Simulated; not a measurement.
# B4Np2, PBE: a self-consistent calculation at fixed positions

Program: an electronic-structure code (development build), plane waves with its own PAW datasets. The cell matches entry 4027827 of the Crystallography Open Database, at 1.037 times its volume per atom.

## Input

Lengths are in Å, energies in eV and positions fractional. Keys for the starting density, mixing and convergence are left out.

```yaml
crystal:
  lattice:
    - [3.20367562, 0.0, 4.02357364]
    - [-1.60183781, 2.77446406, 0.0]
    - [3.20367562, 0.0, -4.02357364]
  atoms:
    - { symbol: B, position: [0.41665, 0.6667, 0.91665] }
    - { symbol: B, position: [0.91665, 0.6667, 0.41665] }
    - { symbol: B, position: [0.0833, 0.3333, 0.5833] }
    - { symbol: B, position: [0.5833, 0.3333, 0.0833] }
    - { symbol: Np, position: [0.0, 0.0, 0.0], spin: 3.0 }
    - { symbol: Np, position: [0.5, 0.0, 0.5], spin: -3.0 }
kpoints:
  mp_grid: { grid: [4, 6, 4], shift: [0.5, 0.5, 0.5] }
magnetization:
  spin_polarized: true
scf:
  occupations: { method: gaussian, width: 0.0163 }
hamiltonian:
  pseudopotentials: { kind: paw }
  xc: pbe
basis:
  ecutwfc: 420
```

## Result

- Free energy: -29755.3826 eV per cell, -4959.2304 eV per atom (its zero depends on the PAW datasets)
- Energy extrapolated to zero smearing: -29755.3824 eV per cell
- Valence electrons: 42
- k-points at the start of the run: 30
- Spin: collinear
- Total spin moment of the cell: about 0.0 μB

Electrons near each atom are the smooth valence density's integral over a sphere (radii in Å: B 1.15, Np 1.40). The spheres may overlap, only waves up to 11 Å⁻¹ are summed, and the values aren't ionic charges. The spin moments are the program's own, from other spheres that don't overlap.

| Atom | Electrons | Spin moment, μB |
|---|---|---|
| B 1 | 3.09 | 0.00 |
| B 2 | 3.09 | 0.00 |
| B 3 | 3.09 | 0.00 |
| B 4 | 3.09 | 0.00 |
| Np 5 | 12.31 | 2.49 |
| Np 6 | 12.31 | -2.49 |

Long-wave Fourier components of the smooth valence density, as the integral over the cell of the density times exp(-iG·r), in electrons:

| h k l | d, Å | Re | Im |
|---|---|---|---|
| 1 0 -1 | 4.024 | 10.5 | 0.00 |
| 1 0 1 | 2.775 | 8.89 | 0.00 |
| 1 -1 1 | 2.775 | 8.86 | 0.00 |
| 0 1 0 | 2.775 | 8.87 | 0.00 |
| 0 0 2 | 2.284 | 9.34 | 0.00 |
| 0 1 -2 | 2.284 | 9.36 | 0.00 |
| 2 0 0 | 2.284 | 9.34 | 0.00 |
| 2 -1 0 | 2.284 | 9.36 | 0.00 |
| 1 1 -1 | 2.284 | 9.36 | 0.00 |
| 1 -1 -1 | 2.284 | 9.36 | 0.00 |
| 2 0 -2 | 2.012 | 7.71 | 0.00 |
| 1 0 -3 | 1.629 | 2.37 | 0.00 |
| 1 1 -3 | 1.629 | 2.39 | 0.00 |
| 3 0 -1 | 1.629 | 2.37 | 0.00 |

This state isn't known to be the ground state. An open f shell has many self-consistent states, and a run often ends in a higher one.
